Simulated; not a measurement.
# S8La6, r2SCAN: a self-consistent calculation at fixed positions

Program: an electronic-structure code (development build), plane waves with its own PAW datasets. The cell is a known structure type with other elements put in, then strained and with its atoms displaced. It was generated, and needn't be a real material.

## Input

Lengths are in Å, energies in eV and positions fractional. Keys for the starting density, mixing and convergence are left out.

```yaml
crystal:
  lattice:
    - [-4.237645, 4.405406, 4.26073]
    - [4.330744, -4.327898, 4.276322]
    - [4.179667, 4.269921, -4.183223]
  atoms:
    - { symbol: S, position: [0.158711, 0.160561, 0.131033] }
    - { symbol: S, position: [0.811501, 0.481784, 0.980872] }
    - { symbol: S, position: [0.439593, 0.968432, 0.343758] }
    - { symbol: S, position: [0.989846, 0.843376, 0.516536] }
    - { symbol: S, position: [0.346356, 0.481042, 0.996026] }
    - { symbol: S, position: [0.632992, 0.682345, 0.636764] }
    - { symbol: S, position: [0.992309, 0.349276, 0.481947] }
    - { symbol: S, position: [0.465722, 0.000916, 0.795078] }
    - { symbol: La, position: [0.228317, 0.663258, 0.396481] }
    - { symbol: La, position: [0.409244, 0.292445, 0.650362] }
    - { symbol: La, position: [0.768704, 0.856685, 0.114644] }
    - { symbol: La, position: [0.087428, 0.708931, 0.839865] }
    - { symbol: La, position: [0.651766, 0.354164, 0.276747] }
    - { symbol: La, position: [0.87879, 0.141116, 0.802222] }
kpoints:
  mp_grid: { grid: [3, 3, 3], shift: [0.0, 0.5, 0.0] }
magnetization:
  spin_polarized: false
scf:
  occupations: { method: fermi_dirac }
  lower_state_search: "off"
hamiltonian:
  pseudopotentials: { kind: paw }
  xc: r2scan
basis:
  ecutwfc: 500
```

## Result

- Free energy: -44864.5915 eV per cell, -3204.6137 eV per atom (its zero depends on the PAW datasets)
- Energy extrapolated to zero smearing: -44864.4701 eV per cell
- Valence electrons: 114
- k-points at the start of the run: 14
- Spin: not polarised

Electrons near each atom are the smooth valence density's integral over a sphere (radii in Å: S 1.32, La 1.40). The spheres may overlap, only waves up to 11 Å⁻¹ are summed, and the values aren't ionic charges.

| Atom | Electrons |
|---|---|
| S 1 | 5.49 |
| S 2 | 5.61 |
| S 3 | 5.52 |
| S 4 | 5.49 |
| S 5 | 5.43 |
| S 6 | 5.49 |
| S 7 | 5.60 |
| S 8 | 5.54 |
| La 9 | 8.43 |
| La 10 | 8.31 |
| La 11 | 8.20 |
| La 12 | 8.25 |
| La 13 | 8.27 |
| La 14 | 8.32 |

Long-wave Fourier components of the smooth valence density, as its integral over the cell times exp(-iG·r), in electrons:

| h k l | d, Å | Re | Im |
|---|---|---|---|
| 1 0 0 | 6.140 | 2.17 | 1.22 |
| 1 -1 0 | 6.116 | -2.67 | -4.43 |
| 0 1 0 | 6.093 | -2.81 | 0.85 |
| 0 0 1 | 6.032 | -0.76 | 4.36 |
| 0 1 -1 | 6.029 | 0.63 | -3.21 |
| 1 0 -1 | 5.960 | 2.71 | 4.89 |
| 1 -1 1 | 4.337 | 5.39 | 3.91 |
| 1 1 -1 | 4.267 | 3.03 | 1.14 |
| 1 -1 -1 | 4.254 | 6.73 | 1.47 |
| 2 -1 0 | 3.545 | -1.90 | 10.5 |
| 1 0 1 | 3.538 | 3.42 | 7.48 |
| 1 1 0 | 3.531 | 2.06 | 6.68 |
| 1 -2 1 | 3.528 | -3.40 | -8.79 |
| 1 -2 0 | 3.518 | 1.39 | 7.66 |

This state isn't known to be the ground state.
